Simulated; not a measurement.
# Sn2PrNi2, r2SCAN: a self-consistent calculation at fixed positions

Program: an electronic-structure code (development build), plane waves with its own PAW datasets. The cell is a slab in vacuum. It was generated, and needn't be a real material.

## Input

Lengths are in Å, energies in eV and positions fractional. Keys for the starting density, mixing and convergence are left out.

```yaml
crystal:
  lattice:
    - [4.462693, 0.0, 0.0]
    - [0.031415, 4.519363, 0.0]
    - [0.0, 0.0, 15.677479]
  atoms:
    - { symbol: Sn, position: [0.689216, 0.269885, 0.034886] }
    - { symbol: Sn, position: [0.687602, 0.295331, 0.221276] }
    - { symbol: Pr, position: [0.248917, 0.820758, 0.10147] }
    - { symbol: Ni, position: [0.224307, 0.372594, 0.282871] }
    - { symbol: Ni, position: [0.762494, 0.870655, 0.287499] }
kpoints:
  mp_grid: { grid: [4, 4, 1], shift: [0.5, 0.0, 0.0] }
magnetization:
  spin_polarized: false
scf:
  occupations: { method: fermi_dirac }
  lower_state_search: standard
hamiltonian:
  pseudopotentials: { kind: paw }
  xc: r2scan
basis:
  ecutwfc: 500
```

## Result

- Free energy: -30711.9813 eV per cell, -6142.3963 eV per atom (its zero depends on the PAW datasets)
- Energy extrapolated to zero smearing: -30711.7587 eV per cell
- Valence electrons: 77
- k-points at the start of the run: 8
- Spin: not polarised

Electrons near each atom are the smooth valence density's integral over a sphere (radii in Å: Sn 1.40, Pr 1.40, Ni 1.38). The spheres may overlap, only waves up to 11 Å⁻¹ are summed, and the values aren't ionic charges.

| Atom | Electrons |
|---|---|
| Sn 1 | 12.26 |
| Sn 2 | 12.60 |
| Pr 3 | 10.30 |
| Ni 4 | 17.38 |
| Ni 5 | 17.42 |

Long-wave Fourier components of the smooth valence density, as its integral over the cell times exp(-iG·r), in electrons:

| h k l | d, Å | Re | Im |
|---|---|---|---|
| 0 0 1 | 15.678 | 18.0 | -58.5 |
| 0 0 2 | 7.839 | -28.2 | -5.93 |
| 0 0 3 | 5.226 | 20.0 | 19.6 |
| 0 1 0 | 4.519 | -0.80 | -13.3 |
| 1 0 0 | 4.463 | -4.32 | 11.5 |
| 0 1 1 | 4.343 | -7.03 | -5.22 |
| 0 1 -1 | 4.343 | 8.48 | -7.66 |
| 1 0 1 | 4.292 | 1.50 | 5.42 |
| 1 0 -1 | 4.292 | -12.1 | 3.09 |
| 0 0 4 | 3.919 | 26.9 | -28.7 |
| 0 1 2 | 3.915 | 1.08 | 0.98 |
| 0 1 -2 | 3.915 | 4.44 | 3.14 |
| 1 0 2 | 3.878 | -3.94 | 2.27 |
| 1 0 -2 | 3.878 | -2.22 | -6.45 |

This state isn't known to be the ground state.
